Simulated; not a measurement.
# ScAu, r2SCAN: a self-consistent calculation at fixed positions

Program: an electronic-structure code (development build), plane waves with its own PAW datasets. The cell is strained, with displaced atoms. It was generated, and needn't be a real material.

## Input

Lengths are in Å, energies in eV and positions fractional. Keys for the starting density, mixing and convergence are left out.

```yaml
crystal:
  lattice:
    - [3.388207, -0.011425, -0.004633]
    - [-0.011425, 3.372185, 0.028159]
    - [-0.004633, 0.028159, 3.410405]
  atoms:
    - { symbol: Sc, position: [0.488109, 0.523352, 0.497097] }
    - { symbol: Au, position: [0.942713, 0.040299, 0.992251] }
kpoints:
  mp_grid: { grid: [5, 5, 5], shift: [0.5, 0.0, 0.0] }
magnetization:
  spin_polarized: false
scf:
  occupations: { method: fermi_dirac }
  lower_state_search: "off"
hamiltonian:
  pseudopotentials: { kind: paw }
  xc: r2scan
basis:
  ecutwfc: 500
```

## Result

- Free energy: -15305.8257 eV per cell, -7652.9128 eV per atom (its zero depends on the PAW datasets)
- Energy extrapolated to zero smearing: -15305.8078 eV per cell
- Valence electrons: 30
- k-points at the start of the run: 63
- Spin: not polarised

Electrons near each atom are the smooth valence density's integral over a sphere (radii in Å: Sc 1.40, Au 1.40). The spheres may overlap, only waves up to 11 Å⁻¹ are summed, and the values aren't ionic charges.

| Atom | Electrons |
|---|---|
| Sc 1 | 9.46 |
| Au 2 | 17.98 |

Long-wave Fourier components of the smooth valence density, as its integral over the cell times exp(-iG·r), in electrons:

| h k l | d, Å | Re | Im |
|---|---|---|---|
| 0 0 1 | 3.410 | 6.08 | 0.51 |
| 1 0 0 | 3.388 | 5.27 | 4.09 |
| 0 1 0 | 3.372 | 5.70 | -2.24 |
| 0 1 1 | 2.418 | 14.1 | -2.53 |
| 1 0 -1 | 2.407 | 13.8 | 3.11 |
| 1 0 1 | 2.400 | 13.4 | 4.12 |
| 1 -1 0 | 2.398 | 12.4 | 6.39 |
| 1 1 0 | 2.382 | 14.0 | 0.61 |
| 0 1 -1 | 2.378 | 13.6 | -3.52 |
| 1 -1 -1 | 1.974 | 1.78 | 2.82 |
| 1 1 1 | 1.962 | 2.64 | 1.26 |
| 1 -1 1 | 1.949 | 1.39 | 3.14 |
| 1 1 -1 | 1.944 | 2.67 | 0.74 |
| 0 0 2 | 1.705 | 8.24 | 0.62 |

This state isn't known to be the ground state.
